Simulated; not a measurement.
# CaAu2Ge2Os2Si2Sm, PBE: a self-consistent calculation at fixed positions

Program: an electronic-structure code (development build), plane waves with its own PAW datasets. The cell is a stack of two films. It was generated, and needn't be a real material.

## Input

Lengths are in Å, energies in eV and positions fractional. Keys for the starting density, mixing and convergence are left out.

```yaml
crystal:
  lattice:
    - [4.549565, -0.106811, 0.032809]
    - [2.139066, 5.397209, 0.017628]
    - [0.064895, 0.001905, 8.207303]
  atoms:
    - { symbol: Ca, position: [0.76129, 0.513553, 0.254188] }
    - { symbol: Au, position: [0.029692, 0.953052, 0.117939] }
    - { symbol: Au, position: [0.426207, 0.098185, 0.39352] }
    - { symbol: Ge, position: [0.054841, 0.919575, 0.43656] }
    - { symbol: Ge, position: [0.412398, 0.147888, 0.069136] }
    - { symbol: Os, position: [0.62323, 0.85817, 0.671305] }
    - { symbol: Os, position: [0.076689, 0.040438, 0.860051] }
    - { symbol: Si, position: [0.678474, 0.83658, 0.940006] }
    - { symbol: Si, position: [0.00962, 0.110374, 0.630474] }
    - { symbol: Sm, position: [0.341972, 0.4577, 0.771616] }
kpoints:
  mp_grid: { grid: [4, 4, 3], shift: [0.5, 0.0, 0.0] }
magnetization:
  spin_polarized: false
scf:
  occupations: { method: gaussian, width: 0.0937 }
  lower_state_search: "off"
hamiltonian:
  pseudopotentials: { kind: paw }
  xc: pbe
basis:
  ecutwfc: 420
```

## Result

- Free energy: -68978.5689 eV per cell, -6897.8569 eV per atom (its zero depends on the PAW datasets)
- Energy extrapolated to zero smearing: -68978.4973 eV per cell
- Valence electrons: 132
- k-points at the start of the run: 24
- Spin: not polarised

Electrons near each atom are the smooth valence density's integral over a sphere (radii in Å: Ca 1.40, Au 1.40, Ge 1.40, Os 1.40, Si 1.40, Sm 1.40). The spheres may overlap, only waves up to 11 Å⁻¹ are summed, and the values aren't ionic charges.

| Atom | Electrons |
|---|---|
| Ca 1 | 8.32 |
| Au 2 | 18.46 |
| Au 3 | 18.07 |
| Ge 4 | 13.66 |
| Ge 5 | 13.53 |
| Os 6 | 14.93 |
| Os 7 | 15.73 |
| Si 8 | 4.23 |
| Si 9 | 5.17 |
| Sm 10 | 13.65 |

Long-wave Fourier components of the smooth valence density, as its integral over the cell times exp(-iG·r), in electrons:

| h k l | d, Å | Re | Im |
|---|---|---|---|
| 0 0 1 | 8.207 | 3.95 | -0.06 |
| 0 1 0 | 5.446 | 51.3 | -3.64 |
| 0 1 1 | 4.540 | -5.87 | -18.1 |
| 0 1 -1 | 4.536 | 6.64 | 2.77 |
| 1 0 0 | 4.269 | -0.06 | -17.0 |
| 1 1 0 | 4.124 | -0.47 | 2.96 |
| 0 0 2 | 4.103 | -5.29 | 3.63 |
| 1 0 1 | 3.808 | 11.7 | -11.6 |
| 1 0 -1 | 3.766 | 6.71 | 0.47 |
| 1 1 1 | 3.706 | 6.20 | 0.31 |
| 1 1 -1 | 3.664 | 13.6 | -0.55 |
| 0 1 2 | 3.279 | 32.2 | -3.48 |
| 0 1 -2 | 3.276 | 14.4 | -4.83 |
| 1 0 2 | 2.979 | 17.1 | -5.55 |

This state isn't known to be the ground state.
